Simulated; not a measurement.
# Pr, PBE: a self-consistent calculation at fixed positions

Program: an electronic-structure code (development build), plane waves with its own PAW datasets. The cell is a known structure type with other elements put in, at an estimated volume. It was generated, and needn't be a real material.

## Input

Lengths are in Å, energies in eV and positions fractional. Keys for the starting density, mixing and convergence are left out.

```yaml
crystal:
  lattice:
    - [-2.056119, 2.056119, 2.056119]
    - [2.056119, -2.056119, 2.056119]
    - [2.056119, 2.056119, -2.056119]
  atoms:
    - { symbol: Pr, position: [0.0, 0.0, 0.0] }
kpoints:
  mp_grid: { grid: [6, 6, 6], shift: [0.5, 0.5, 0.5] }
magnetization:
  spin_polarized: false
scf:
  occupations: { method: fermi_dirac, width: 0.0224 }
  lower_state_search: "off"
hamiltonian:
  pseudopotentials: { kind: paw }
  xc: pbe
basis:
  ecutwfc: 420
```

## Result

- Free energy: -6933.6735 eV per cell, -6933.6735 eV per atom (its zero depends on the PAW datasets)
- Energy extrapolated to zero smearing: -6933.6607 eV per cell
- Valence electrons: 13
- k-points at the start of the run: 14
- Spin: not polarised

Electrons near each atom are the smooth valence density's integral over a sphere (radii in Å: Pr 1.40). The spheres may overlap, only waves up to 11 Å⁻¹ are summed, and the values aren't ionic charges.

| Atom | Electrons |
|---|---|
| Pr 1 | 10.44 |

Long-wave Fourier components of the smooth valence density, as its integral over the cell times exp(-iG·r), in electrons:

| h k l | d, Å | Re | Im |
|---|---|---|---|
| 0 0 1 | 2.908 | 5.29 | 0.00 |
| 0 1 0 | 2.908 | 5.29 | 0.00 |
| 0 1 -1 | 2.908 | 5.29 | 0.00 |
| 1 0 0 | 2.908 | 5.29 | 0.00 |
| 1 0 -1 | 2.908 | 5.29 | 0.00 |
| 1 -1 0 | 2.908 | 5.29 | 0.00 |
| 1 1 -1 | 2.056 | 2.74 | 0.00 |
| 1 -1 1 | 2.056 | 2.74 | 0.00 |
| 1 -1 -1 | 2.056 | 2.74 | 0.00 |
| 0 1 1 | 1.679 | 1.21 | 0.00 |
| 0 1 -2 | 1.679 | 1.21 | 0.00 |
| 0 2 -1 | 1.679 | 1.21 | 0.00 |
| 1 0 1 | 1.679 | 1.21 | 0.00 |
| 1 0 -2 | 1.679 | 1.21 | 0.00 |

This state isn't known to be the ground state.
